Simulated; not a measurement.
# Ca2H2I2CeGeMn3, a composed functional: a self-consistent calculation at fixed positions

Program: an electronic-structure code (development build), plane waves with its own PAW datasets. The cell is a stack of two films. It was generated, and needn't be a real material.

## Input

Lengths are in Å, energies in eV and positions fractional. Keys for the starting density, mixing and convergence are left out.

```yaml
crystal:
  lattice:
    - [4.028416, -0.062893, 0.075932]
    - [-0.062893, 4.16523, -0.023529]
    - [0.251916, -0.07806, 13.945758]
  atoms:
    - { symbol: Ca, position: [0.862848, 0.314325, 0.245669] }
    - { symbol: Ca, position: [0.375778, 0.820891, 0.0502] }
    - { symbol: H, position: [0.905795, 0.832911, 0.156787] }
    - { symbol: H, position: [0.375511, 0.317373, 0.149992] }
    - { symbol: I, position: [0.881889, 0.293938, 0.563502] }
    - { symbol: I, position: [0.372106, 0.79867, 0.344542] }
    - { symbol: Ce, position: [0.020283, 0.947459, 0.735354] }
    - { symbol: Ge, position: [0.517426, 0.465212, 0.896069] }
    - { symbol: Mn, position: [0.035753, 0.449204, 0.89272] }
    - { symbol: Mn, position: [0.525106, 0.949517, 0.901576] }
    - { symbol: Mn, position: [0.540735, 0.459065, 0.738089] }
kpoints:
  mp_grid: { grid: [5, 4, 2], shift: [0.5, 0.0, 0.0] }
magnetization:
  spin_polarized: false
scf:
  occupations: { method: fermi_dirac }
  lower_state_search: standard
hamiltonian:
  pseudopotentials: { kind: paw }
  xc: { exchange: r2scan, correlation: pbesol }
basis:
  ecutwfc: 500
```

## Result

- Free energy: -41386.7865 eV per cell, -3762.4351 eV per atom (its zero depends on the PAW datasets)
- Energy extrapolated to zero smearing: -41386.6411 eV per cell
- Valence electrons: 127
- k-points at the start of the run: 22
- Spin: not polarised

Electrons near each atom are the smooth valence density's integral over a sphere (radii in Å: Ca 1.40, H 0.66, I 1.40, Ce 1.40, Ge 1.40, Mn 1.40). The spheres may overlap, only waves up to 11 Å⁻¹ are summed, and the values aren't ionic charges.

| Atom | Electrons |
|---|---|
| Ca 1 | 8.34 |
| Ca 2 | 8.71 |
| H 3 | 0.65 |
| H 4 | 0.65 |
| I 5 | 15.16 |
| I 6 | 15.19 |
| Ce 7 | 9.46 |
| Ge 8 | 15.02 |
| Mn 9 | 15.27 |
| Mn 10 | 15.30 |
| Mn 11 | 14.63 |

Long-wave Fourier components of the smooth valence density, as its integral over the cell times exp(-iG·r), in electrons:

| h k l | d, Å | Re | Im |
|---|---|---|---|
| 0 0 1 | 13.938 | 18.3 | 30.5 |
| 0 0 2 | 6.969 | -9.71 | 31.3 |
| 0 0 3 | 4.646 | 1.18 | 25.3 |
| 0 1 0 | 4.164 | -15.4 | -3.32 |
| 1 0 0 | 4.025 | -16.2 | 2.23 |
| 0 1 -1 | 4.001 | -16.9 | 23.4 |
| 0 1 1 | 3.978 | 8.56 | -6.91 |
| 1 0 1 | 3.905 | -26.4 | -10.6 |
| 1 0 -1 | 3.830 | -7.41 | -3.12 |
| 0 1 -2 | 3.591 | 18.3 | 5.17 |
| 0 1 2 | 3.558 | -7.87 | -6.41 |
| 1 0 2 | 3.542 | 13.1 | -22.3 |
| 0 0 4 | 3.485 | -13.6 | -0.80 |
| 1 0 -2 | 3.431 | -8.22 | 18.5 |

This state isn't known to be the ground state.
